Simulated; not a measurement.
# Si4S8, r2SCAN: a self-consistent calculation at fixed positions

Program: an electronic-structure code (development build), plane waves with its own PAW datasets. The cell is a slab in vacuum. It was generated, and needn't be a real material.

## Input

Lengths are in Å, energies in eV and positions fractional. Keys for the starting density, mixing and convergence are left out.

```yaml
crystal:
  lattice:
    - [6.267747, 0.0, 0.0]
    - [2.508149, -5.067669, 0.0]
    - [0.0, 0.0, 25.69486982]
  atoms:
    - { symbol: Si, position: [0.109009, 0.284429, 0.3497955] }
    - { symbol: Si, position: [0.584169, 0.568162, 0.54626685] }
    - { symbol: Si, position: [0.093576, 0.82413, 0.35471749] }
    - { symbol: Si, position: [0.597849, 0.04335, 0.54917308] }
    - { symbol: S, position: [0.182251, 0.005643, 0.42503959] }
    - { symbol: S, position: [0.673613, 0.266876, 0.60917663] }
    - { symbol: S, position: [0.55359, 0.302181, 0.48615389] }
    - { symbol: S, position: [0.036492, 0.592683, 0.66919467] }
    - { symbol: S, position: [0.389795, 0.401842, 0.33080533] }
    - { symbol: S, position: [0.893986, 0.62568, 0.52333793] }
    - { symbol: S, position: [0.834232, 0.668901, 0.37286716] }
    - { symbol: S, position: [0.314235, 0.950411, 0.56951819] }
kpoints:
  mp_grid: { grid: [3, 4, 1], shift: [0.5, 0.5, 0.0] }
magnetization:
  spin_polarized: false
scf:
  occupations: { method: fermi_dirac }
  lower_state_search: "off"
hamiltonian:
  pseudopotentials: { kind: paw }
  xc: r2scan
efield:
  axis: 3
  dipole_correction: true
basis:
  ecutwfc: 500
```

## Result

- Free energy: -9803.6675 eV per cell, -816.9723 eV per atom (its zero depends on the PAW datasets)
- Energy extrapolated to zero smearing: -9803.4815 eV per cell
- Valence electrons: 64
- k-points at the start of the run: 6
- Spin: not polarised

Electrons near each atom are the smooth valence density's integral over a sphere (radii in Å: Si 1.40, S 1.32). The spheres may overlap, only waves up to 11 Å⁻¹ are summed, and the values aren't ionic charges.

| Atom | Electrons |
|---|---|
| Si 1 | 3.38 |
| Si 2 | 3.80 |
| Si 3 | 3.29 |
| Si 4 | 3.86 |
| S 5 | 5.23 |
| S 6 | 5.37 |
| S 7 | 5.46 |
| S 8 | 4.74 |
| S 9 | 5.30 |
| S 10 | 5.30 |
| S 11 | 5.38 |
| S 12 | 5.44 |

Long-wave Fourier components of the smooth valence density, as its integral over the cell times exp(-iG·r), in electrons:

| h k l | d, Å | Re | Im |
|---|---|---|---|
| 0 0 1 | 25.695 | -49.1 | -4.24 |
| 0 0 2 | 12.847 | 17.1 | 2.62 |
| 0 0 3 | 8.565 | 7.01 | 4.67 |
| 0 0 4 | 6.424 | -10.3 | -11.8 |
| 1 0 0 | 5.617 | 0.31 | -0.28 |
| 1 0 1 | 5.488 | -3.22 | -2.88 |
| 1 0 -1 | 5.488 | 7.00 | -0.35 |
| 1 0 2 | 5.147 | 0.40 | 9.70 |
| 1 0 -2 | 5.147 | -12.8 | 0.06 |
| 0 0 5 | 5.139 | 0.52 | 13.3 |
| 0 1 0 | 5.068 | -5.20 | -0.50 |
| 1 1 0 | 5.034 | -2.46 | 4.34 |
| 0 1 1 | 4.972 | 1.16 | 0.87 |
| 0 1 -1 | 4.972 | 2.24 | 0.27 |

This state isn't known to be the ground state.
